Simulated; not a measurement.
# O2NH3, r2SCAN: a self-consistent calculation at fixed positions

Program: an electronic-structure code (development build), plane waves with its own PAW datasets. The system is an isolated atom, molecule or cluster in a periodic box.

## Input

Lengths are in Å, energies in eV and positions fractional. Keys for the starting density, mixing and convergence are left out.

```yaml
crystal:
  lattice:
    - [14.670592, 0.0, 0.0]
    - [0.0, 12.86096, 0.0]
    - [0.0, 0.0, 12.797962]
  atoms:
    - { symbol: O, position: [0.584086225, 0.524025082, 0.444108125] }
    - { symbol: O, position: [0.494098041, 0.558067279, 0.454783534] }
    - { symbol: "N", position: [0.449616999, 0.461975847, 0.475931081] }
    - { symbol: H, position: [0.612580122, 0.531140218, 0.515125906] }
    - { symbol: H, position: [0.459223194, 0.441932721, 0.555891875] }
    - { symbol: H, position: [0.387419878, 0.481410093, 0.476910691] }
kpoints:
  mp_grid: { grid: [1, 1, 1], shift: [0.0, 0.0, 0.0] }
magnetization:
  spin_polarized: false
scf:
  occupations: { method: fixed }
  lower_state_search: "off"
hamiltonian:
  pseudopotentials: { kind: paw }
  xc: r2scan
basis:
  ecutwfc: 500
```

## Result

- Free energy: -1564.3039 eV per cell, -260.7173 eV per atom (its zero depends on the PAW datasets)
- Valence electrons: 20
- k-points at the start of the run: 1
- Spin: not polarised

Electrons near each atom are the smooth valence density's integral over a sphere (radii in Å: O 0.95, N 1.02, H 0.66). The spheres may overlap, only waves up to 11 Å⁻¹ are summed, and the values aren't ionic charges.

| Atom | Electrons |
|---|---|
| O 1 | 5.89 |
| O 2 | 5.87 |
| N 3 | 5.50 |
| H 4 | 0.97 |
| H 5 | 0.90 |
| H 6 | 1.12 |

Long-wave Fourier components of the smooth valence density, as its integral over the cell times exp(-iG·r), in electrons:

| h k l | d, Å | Re | Im |
|---|---|---|---|
| 1 0 0 | 14.671 | -18.2 | 1.03 |
| 0 1 0 | 12.861 | -18.8 | 1.56 |
| 0 0 1 | 12.798 | -18.8 | -4.38 |
| 1 1 0 | 9.671 | 16.1 | -2.52 |
| 1 -1 0 | 9.671 | 18.1 | 0.42 |
| 1 0 1 | 9.644 | 17.8 | 3.10 |
| 1 0 -1 | 9.644 | 16.4 | -4.85 |
| 0 1 1 | 9.072 | 18.5 | 2.71 |
| 0 1 -1 | 9.072 | 17.0 | -5.57 |
| 1 1 1 | 7.716 | -16.6 | -1.33 |
| 1 1 -1 | 7.716 | -13.7 | 5.81 |
| 1 -1 1 | 7.716 | -17.0 | -4.38 |
| 1 -1 -1 | 7.716 | -17.0 | 3.47 |
| 2 0 0 | 7.335 | 13.4 | -1.35 |

This state isn't known to be the ground state.
